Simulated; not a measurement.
# Sn2ZnNa6, a composed functional: a self-consistent calculation at fixed positions

Program: an electronic-structure code (development build), plane waves with its own PAW datasets. The cell is a slab in vacuum. It was generated, and needn't be a real material.

## Input

Lengths are in Å, energies in eV and positions fractional. Keys for the starting density, mixing and convergence are left out.

```yaml
crystal:
  lattice:
    - [9.452383, 0.0, 0.0]
    - [0.859446, -5.919902, 0.0]
    - [0.0, 0.0, 21.25134053]
  atoms:
    - { symbol: Sn, position: [0.751879, 0.181732, 0.42644949] }
    - { symbol: Sn, position: [0.245539, 0.236308, 0.58534841] }
    - { symbol: Zn, position: [0.964104, 0.983136, 0.39997477] }
    - { symbol: Na, position: [0.710951, 0.674574, 0.50165191] }
    - { symbol: Na, position: [0.312168, 0.753314, 0.50691287] }
    - { symbol: Na, position: [0.09518, 0.408491, 0.45566042] }
    - { symbol: Na, position: [0.959208, 0.035944, 0.56360141] }
    - { symbol: Na, position: [0.42035, 0.238387, 0.42129687] }
    - { symbol: Na, position: [0.62315, 0.219949, 0.60002523] }
kpoints:
  mp_grid: { grid: [2, 3, 1], shift: [0.5, 0.5, 0.0] }
magnetization:
  spin_polarized: false
scf:
  occupations: { method: fermi_dirac }
  lower_state_search: "off"
hamiltonian:
  pseudopotentials: { kind: paw }
  xc:
    exchange: { pbe: { weight: 1.0, kappa: 0.632, mu: 0.1431 } }
    correlation: lda
efield:
  axis: 3
  dipole_correction: true
  amplitude: -0.07
basis:
  ecutwfc: 420
```

## Result

- Free energy: -24266.0094 eV per cell, -2696.2233 eV per atom (its zero depends on the PAW datasets)
- Energy extrapolated to zero smearing: -24265.9092 eV per cell
- Valence electrons: 94
- k-points at the start of the run: 3
- Spin: not polarised

Electrons near each atom are the smooth valence density's integral over a sphere (radii in Å: Sn 1.40, Zn 1.40, Na 1.40). The spheres may overlap, only waves up to 11 Å⁻¹ are summed, and the values aren't ionic charges.

| Atom | Electrons |
|---|---|
| Sn 1 | 12.33 |
| Sn 2 | 12.10 |
| Zn 3 | 11.21 |
| Na 4 | 8.20 |
| Na 5 | 8.22 |
| Na 6 | 8.25 |
| Na 7 | 8.23 |
| Na 8 | 8.21 |
| Na 9 | 8.18 |

Long-wave Fourier components of the smooth valence density, as its integral over the cell times exp(-iG·r), in electrons:

| h k l | d, Å | Re | Im |
|---|---|---|---|
| 0 0 1 | 21.251 | -83.5 | -3.57 |
| 0 0 2 | 10.626 | 56.1 | 6.36 |
| 1 0 0 | 9.354 | 8.15 | 2.07 |
| 1 0 1 | 8.562 | -0.07 | -6.84 |
| 1 0 -1 | 8.562 | -13.9 | 3.95 |
| 0 0 3 | 7.084 | -21.9 | -7.79 |
| 1 0 2 | 7.021 | -7.41 | 7.79 |
| 1 0 -2 | 7.021 | 15.5 | -8.08 |
| 0 1 0 | 5.920 | 16.4 | -28.7 |
| 0 1 1 | 5.703 | -11.1 | 20.6 |
| 0 1 -1 | 5.703 | -14.7 | 25.6 |
| 1 0 3 | 5.647 | 11.9 | -4.36 |
| 1 0 -3 | 5.647 | -12.4 | 8.37 |
| 1 1 0 | 5.363 | 10.4 | 12.0 |

This state isn't known to be the ground state.
